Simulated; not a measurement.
# NdBi2O4Br, r2SCAN +U: a self-consistent calculation at fixed positions

Program: an electronic-structure code (development build), plane waves with its own PAW datasets. The cell is a known structure type with other elements put in, at an estimated volume. It was generated, and needn't be a real material.

## Input

Lengths are in Å, energies in eV and positions fractional. Keys for the starting density, mixing and convergence are left out.

```yaml
crystal:
  lattice:
    - [3.869074, 0.0, 0.0]
    - [0.0, 3.869074, 0.0]
    - [0.0, 0.0, 9.187137]
  atoms:
    - { symbol: Nd, position: [0.0, 0.0, 0.0], spin: 3.0 }
    - { symbol: Bi, position: [0.5, 0.5, 0.7293] }
    - { symbol: Bi, position: [0.5, 0.5, 0.2707] }
    - { symbol: O, position: [0.5, 0.0, 0.854] }
    - { symbol: O, position: [0.0, 0.5, 0.854] }
    - { symbol: O, position: [0.5, 0.0, 0.146] }
    - { symbol: O, position: [0.0, 0.5, 0.146] }
    - { symbol: Br, position: [0.0, 0.0, 0.5] }
kpoints:
  mp_grid: { grid: [5, 5, 2], shift: [0.5, 0.5, 0.5] }
magnetization:
  spin_polarized: true
scf:
  occupations: { method: fermi_dirac, width: 0.0281 }
hamiltonian:
  pseudopotentials: { kind: paw }
  xc: r2scan
  hubbard:
    projectors: all-electron-ortho-atomic
    sites:
      - { species: Nd, l: f, u_eff: 5.81 }
      - { species: O, l: p, u_eff: 0.0 }
    v: [{ species: [Nd, O], l: [f, p], v: 1.15, r_cut: 2.825 }]
basis:
  ecutwfc: 500
```

## Result

- Free energy: -37240.3773 eV per cell, -4655.0472 eV per atom (its zero depends on the PAW datasets)
- Energy extrapolated to zero smearing: -37240.3773 eV per cell
- Valence electrons: 75
- k-points at the start of the run: 25 (the crystal's symmetry wasn't imposed)
- Spin: collinear
- Total spin moment of the cell: about 3.0 μB

Electrons near each atom are the smooth valence density's integral over a sphere (radii in Å: Nd 1.40, Bi 1.40, O 0.95, Br 1.40). The spheres may overlap, only waves up to 11 Å⁻¹ are summed, and the values aren't ionic charges. The spin moments are the program's own, from other spheres that don't overlap.

| Atom | Electrons | Spin moment, μB |
|---|---|---|
| Nd 1 | 11.67 | 2.90 |
| Bi 2 | 12.69 | 0.00 |
| Bi 3 | 12.69 | 0.00 |
| O 4 | 5.75 | -0.01 |
| O 5 | 5.75 | -0.01 |
| O 6 | 5.75 | -0.01 |
| O 7 | 5.75 | -0.01 |
| Br 8 | 6.11 | 0.00 |

Long-wave Fourier components of the smooth valence density, as its integral over the cell times exp(-iG·r), in electrons:

| h k l | d, Å | Re | Im |
|---|---|---|---|
| 0 0 1 | 9.187 | 17.0 | 0.00 |
| 0 0 2 | 4.594 | -12.1 | 0.00 |
| 0 1 0 | 3.869 | -6.66 | 0.00 |
| 1 0 0 | 3.869 | -6.66 | 0.00 |
| 0 1 1 | 3.566 | 6.70 | 0.00 |
| 0 1 -1 | 3.566 | 6.70 | 0.00 |
| 1 0 1 | 3.566 | 6.70 | 0.00 |
| 1 0 -1 | 3.566 | 6.70 | 0.00 |
| 0 0 3 | 3.062 | -7.19 | 0.00 |
| 0 1 2 | 2.959 | 24.2 | 0.00 |
| 0 1 -2 | 2.959 | 24.2 | 0.00 |
| 1 0 2 | 2.959 | 24.2 | 0.00 |
| 1 0 -2 | 2.959 | 24.2 | 0.00 |
| 1 1 0 | 2.736 | 5.23 | 0.00 |

This state isn't known to be the ground state. An open f shell has many self-consistent states, and a run often ends in a higher one.
